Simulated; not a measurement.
# Sb2Cd2Br2Y4, r2SCAN: a self-consistent calculation at fixed positions

Program: an electronic-structure code (development build), plane waves with its own PAW datasets. The cell is a known structure type with other elements put in, at an estimated volume. It was generated, and needn't be a real material.

## Input

Lengths are in Å, energies in eV and positions fractional. Keys for the starting density, mixing and convergence are left out.

```yaml
crystal:
  lattice:
    - [0.0, 4.102918, 0.0]
    - [6.751915, -2.051459, 0.0]
    - [0.195335, 0.0, -10.081625]
  atoms:
    - { symbol: Sb, position: [0.28673, 0.57346, 0.31185] }
    - { symbol: Sb, position: [0.71327, 0.42654, 0.68815] }
    - { symbol: Cd, position: [0.0, 0.0, 0.0] }
    - { symbol: Cd, position: [0.0, 0.0, 0.5] }
    - { symbol: Br, position: [0.36487, 0.72974, 0.92411] }
    - { symbol: Br, position: [0.63513, 0.27026, 0.07589] }
    - { symbol: "Y", position: [0.35424, 0.70848, 0.54971] }
    - { symbol: "Y", position: [0.64576, 0.29152, 0.45029] }
    - { symbol: "Y", position: [0.91539, 0.83078, 0.25877] }
    - { symbol: "Y", position: [0.08461, 0.16922, 0.74123] }
kpoints:
  mp_grid: { grid: [5, 3, 2], shift: [0.0, 0.0, 0.0] }
magnetization:
  spin_polarized: false
scf:
  occupations: { method: fermi_dirac }
  lower_state_search: "off"
hamiltonian:
  pseudopotentials: { kind: paw }
  xc: r2scan
basis:
  ecutwfc: 500
```

## Result

- Free energy: -50560.9104 eV per cell, -5056.0910 eV per atom (its zero depends on the PAW datasets)
- Energy extrapolated to zero smearing: -50560.8169 eV per cell
- Valence electrons: 128
- k-points at the start of the run: 16
- Spin: not polarised

Electrons near each atom are the smooth valence density's integral over a sphere (radii in Å: Sb 1.40, Cd 1.40, Br 1.40, Y 1.40). The spheres may overlap, only waves up to 11 Å⁻¹ are summed, and the values aren't ionic charges.

| Atom | Electrons |
|---|---|
| Sb 1 | 13.58 |
| Sb 2 | 13.58 |
| Cd 3 | 18.81 |
| Cd 4 | 19.21 |
| Br 5 | 6.04 |
| Br 6 | 6.04 |
| Y 7 | 9.03 |
| Y 8 | 9.03 |
| Y 9 | 9.06 |
| Y 10 | 9.06 |

Long-wave Fourier components of the smooth valence density, as its integral over the cell times exp(-iG·r), in electrons:

| h k l | d, Å | Re | Im |
|---|---|---|---|
| 0 0 1 | 10.082 | -19.7 | 0.00 |
| 0 1 0 | 6.751 | 15.2 | 0.00 |
| 0 1 1 | 5.660 | 26.2 | 0.00 |
| 0 1 -1 | 5.560 | -4.45 | 0.00 |
| 0 0 2 | 5.041 | 20.2 | 0.00 |
| 0 1 2 | 4.077 | 27.9 | 0.00 |
| 0 1 -2 | 4.002 | 43.2 | 0.00 |
| 1 0 0 | 3.926 | 24.1 | 0.00 |
| 1 -1 0 | 3.926 | 24.1 | 0.00 |
| 1 0 1 | 3.665 | -2.64 | 0.00 |
| 1 -1 -1 | 3.665 | -2.63 | 0.00 |
| 1 0 -1 | 3.651 | 10.5 | 0.00 |
| 1 -1 1 | 3.651 | 10.5 | 0.00 |
| 0 2 0 | 3.375 | 17.4 | 0.00 |

This state isn't known to be the ground state.
